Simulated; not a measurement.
# Ni2, HSE06: a self-consistent calculation at fixed positions

Program: an electronic-structure code (development build), plane waves with its own PAW datasets. The cell is a crystal's, with a point defect. It was generated, and needn't be a real material.

## Input

Lengths are in Å, energies in eV and positions fractional. Keys for the starting density, mixing and convergence are left out.

```yaml
crystal:
  lattice:
    - [1.972531, 3.463165, 0.009204]
    - [-1.968937, 3.46109, -0.003167]
    - [0.011995, 0.003379, 3.792644]
  atoms:
    - { symbol: Ni, position: [0.38553, 0.333567, 0.490146] }
    - { symbol: Ni, position: [0.700233, 0.568593, 0.45503] }
kpoints:
  mp_grid: { grid: [3, 3, 3], shift: [0, 0, 0] }
magnetization:
  spin_polarized: false
scf:
  occupations: { method: fermi_dirac }
hamiltonian:
  pseudopotentials: { kind: paw }
  xc: hse06
basis:
  ecutwfc: 420
```

## Result

The hybrid ran on the mesh above. Its free energy and density were then corrected to a 5×5×5 mesh, by adding the change that a PBE run showed between the two meshes.

- Free energy: -11670.2338 eV per cell, -5835.1169 eV per atom (its zero depends on the PAW datasets)
- Valence electrons: 36
- k-points at the start of the run: 14
- Spin: not polarised

Electrons near each atom are the smooth valence density's integral over a sphere (radii in Å: Ni 1.38). The spheres may overlap, only waves up to 11 Å⁻¹ are summed, and the values aren't ionic charges.

| Atom | Electrons |
|---|---|
| Ni 1 | 17.66 |
| Ni 2 | 17.66 |

Long-wave Fourier components of the smooth valence density, as its integral over the cell times exp(-iG·r), in electrons:

| h k l | d, Å | Re | Im |
|---|---|---|---|
| 0 0 1 | 3.793 | -29.2 | -5.08 |
| 1 1 0 | 3.462 | -4.38 | -0.17 |
| 1 0 0 | 3.427 | -15.3 | 4.21 |
| 0 1 0 | 3.424 | -20.3 | -6.44 |
| 1 1 1 | 2.559 | 1.11 | 0.24 |
| 1 1 -1 | 2.555 | 6.47 | -0.87 |
| 1 0 1 | 2.551 | 15.9 | -1.55 |
| 0 1 -1 | 2.547 | 16.4 | 2.23 |
| 0 1 1 | 2.536 | 18.0 | 9.33 |
| 1 0 -1 | 2.535 | 10.3 | -4.88 |
| 2 1 0 | 1.993 | 18.7 | -4.41 |
| 1 2 0 | 1.991 | 15.4 | 5.56 |
| 1 -1 0 | 1.971 | 16.9 | -11.0 |
| 0 0 2 | 1.896 | 18.7 | 6.70 |

This state isn't known to be the ground state.
